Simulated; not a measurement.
# O6Cr2, PBE with spin-orbit coupling: a self-consistent calculation at fixed positions

Program: an electronic-structure code (development build), plane waves with its own PAW datasets. The cell is strained, with displaced atoms. It was generated, and needn't be a real material.

## Input

Lengths are in Å, energies in eV and positions fractional. Keys for the starting density, mixing and convergence are left out.

```yaml
crystal:
  lattice:
    - [2.47349263, 4.25630391, 0.03277911]
    - [2.36127397, -4.19349975, -0.04933341]
    - [0.01985202, -0.05510952, -5.61134474]
  atoms:
    - { symbol: O, position: [0.144635, 0.46654592, 0.74713171] }
    - { symbol: O, position: [0.46049181, 0.10798159, 0.26310242] }
    - { symbol: Cr, position: [0.91241011, 0.10192569, 0.75121857] }
    - { symbol: Cr, position: [0.11265692, 0.90701772, 0.25765751] }
    - { symbol: O, position: [0.88320691, 0.88965761, 0.00484117] }
    - { symbol: O, position: [0.90478302, 0.90584081, 0.48581271] }
    - { symbol: O, position: [0.65729069, 0.20230267, 0.74848568] }
    - { symbol: O, position: [0.23129608, 0.69423636, 0.2569934] }
kpoints:
  mp_grid: { grid: [4, 4, 3], shift: [0.0, 0.5, 0.0] }
magnetization:
  noncollinear: true
  spin_orbit: true
scf:
  occupations: { method: fermi_dirac }
hamiltonian:
  pseudopotentials: { kind: paw_fr }
  xc: pbe
basis:
  ecutwfc: 420
```

## Result

- Free energy: -10152.0026 eV per cell, -1269.0003 eV per atom (its zero depends on the PAW datasets)
- Energy extrapolated to zero smearing: -10151.9904 eV per cell
- Valence electrons: 64
- k-points at the start of the run: 24
- Spin: spinor wavefunctions, with every site's spin moment under 0.01 μB

Electrons near each atom are the smooth valence density's integral over a sphere (radii in Å: O 0.95, Cr 1.40). The spheres may overlap, only waves up to 11 Å⁻¹ are summed, and the values aren't ionic charges.

| Atom | Electrons |
|---|---|
| O 1 | 5.74 |
| O 2 | 5.92 |
| Cr 3 | 17.06 |
| Cr 4 | 18.31 |
| O 5 | 5.77 |
| O 6 | 5.83 |
| O 7 | 5.70 |
| O 8 | 6.08 |

Long-wave Fourier components of the smooth valence density, as its integral over the cell times exp(-iG·r), in electrons:

| h k l | d, Å | Re | Im |
|---|---|---|---|
| 0 0 1 | 5.610 | -1.31 | -0.60 |
| 1 0 0 | 4.244 | 21.6 | -1.06 |
| 1 -1 0 | 4.223 | 2.11 | 0.15 |
| 0 1 0 | 4.148 | 24.6 | 1.26 |
| 1 -1 -1 | 3.406 | 24.7 | -0.24 |
| 1 0 -1 | 3.390 | 16.9 | -3.58 |
| 1 0 1 | 3.379 | -17.6 | 5.97 |
| 0 1 1 | 3.361 | 17.8 | -5.82 |
| 1 -1 1 | 3.343 | -23.6 | 2.03 |
| 0 1 -1 | 3.310 | -19.1 | 6.20 |
| 0 0 2 | 2.805 | -25.8 | 2.35 |
| 2 -1 0 | 2.461 | 7.43 | 13.6 |
| 1 1 0 | 2.417 | 17.1 | 14.0 |
| 1 -2 0 | 2.405 | 4.54 | -12.1 |

This state isn't known to be the ground state.
